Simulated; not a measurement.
# OsCs2Br6, PBE: a self-consistent calculation at fixed positions

Program: an electronic-structure code (development build), plane waves with its own PAW datasets. The cell is a known structure type with other elements put in, at an estimated volume. It was generated, and needn't be a real material.

## Input

Lengths are in Å, energies in eV and positions fractional. Keys for the starting density, mixing and convergence are left out.

```yaml
crystal:
  lattice:
    - [0.0, 5.63013322, 5.63013322]
    - [5.63013322, 0.0, 5.63013322]
    - [5.63013322, 5.63013322, 0.0]
  atoms:
    - { symbol: Os, position: [0.0, 0.0, 0.0], spin: 4.0 }
    - { symbol: Cs, position: [0.25, 0.25, 0.25] }
    - { symbol: Cs, position: [0.75, 0.75, 0.75] }
    - { symbol: Br, position: [0.777956725, 0.222043275, 0.222043275] }
    - { symbol: Br, position: [0.222043275, 0.777956725, 0.777956725] }
    - { symbol: Br, position: [0.222043275, 0.777956725, 0.222043275] }
    - { symbol: Br, position: [0.777956725, 0.222043275, 0.777956725] }
    - { symbol: Br, position: [0.222043275, 0.222043275, 0.777956725] }
    - { symbol: Br, position: [0.777956725, 0.777956725, 0.222043275] }
kpoints:
  mp_grid: { grid: [3, 3, 3], shift: [0.0, 0.0, 0.0] }
magnetization:
  spin_polarized: true
scf:
  occupations: { method: gaussian, width: 0.0402 }
hamiltonian:
  pseudopotentials: { kind: paw }
  xc: pbe
basis:
  ecutwfc: 420
```

## Result

- Free energy: -39433.7362 eV per cell, -4381.5262 eV per atom (its zero depends on the PAW datasets)
- Energy extrapolated to zero smearing: -39433.7325 eV per cell
- Valence electrons: 76
- k-points at the start of the run: 4
- Spin: collinear
- Total spin moment of the cell: about 2.0 μB

Electrons near each atom are the smooth valence density's integral over a sphere (radii in Å: Os 1.40, Cs 1.40, Br 1.40). The spheres may overlap, only waves up to 11 Å⁻¹ are summed, and the values aren't ionic charges. The spin moments are the program's own, from other spheres that don't overlap.

| Atom | Electrons | Spin moment, μB |
|---|---|---|
| Os 1 | 14.68 | 1.21 |
| Cs 2 | 6.67 | 0.01 |
| Cs 3 | 6.67 | 0.01 |
| Br 4 | 6.10 | 0.05 |
| Br 5 | 6.10 | 0.05 |
| Br 6 | 6.10 | 0.05 |
| Br 7 | 6.10 | 0.05 |
| Br 8 | 6.10 | 0.05 |
| Br 9 | 6.10 | 0.05 |

Long-wave Fourier components of the smooth valence density, as its integral over the cell times exp(-iG·r), in electrons:

| h k l | d, Å | Re | Im |
|---|---|---|---|
| 0 0 1 | 6.501 | 20.0 | 0.00 |
| 0 1 0 | 6.501 | 20.0 | 0.00 |
| 1 0 0 | 6.501 | 20.0 | 0.00 |
| 1 1 1 | 6.501 | 20.0 | 0.00 |
| 0 1 1 | 5.630 | 12.3 | 0.00 |
| 1 0 1 | 5.630 | 12.3 | 0.00 |
| 1 1 0 | 5.630 | 12.3 | 0.00 |
| 0 1 -1 | 3.981 | 12.9 | 0.00 |
| 1 0 -1 | 3.981 | 12.9 | 0.00 |
| 1 1 2 | 3.981 | 12.9 | 0.00 |
| 1 2 1 | 3.981 | 12.9 | 0.00 |
| 1 -1 0 | 3.981 | 12.9 | 0.00 |
| 2 1 1 | 3.981 | 12.9 | 0.00 |
| 0 1 2 | 3.395 | 8.91 | 0.00 |

This state isn't known to be the ground state.
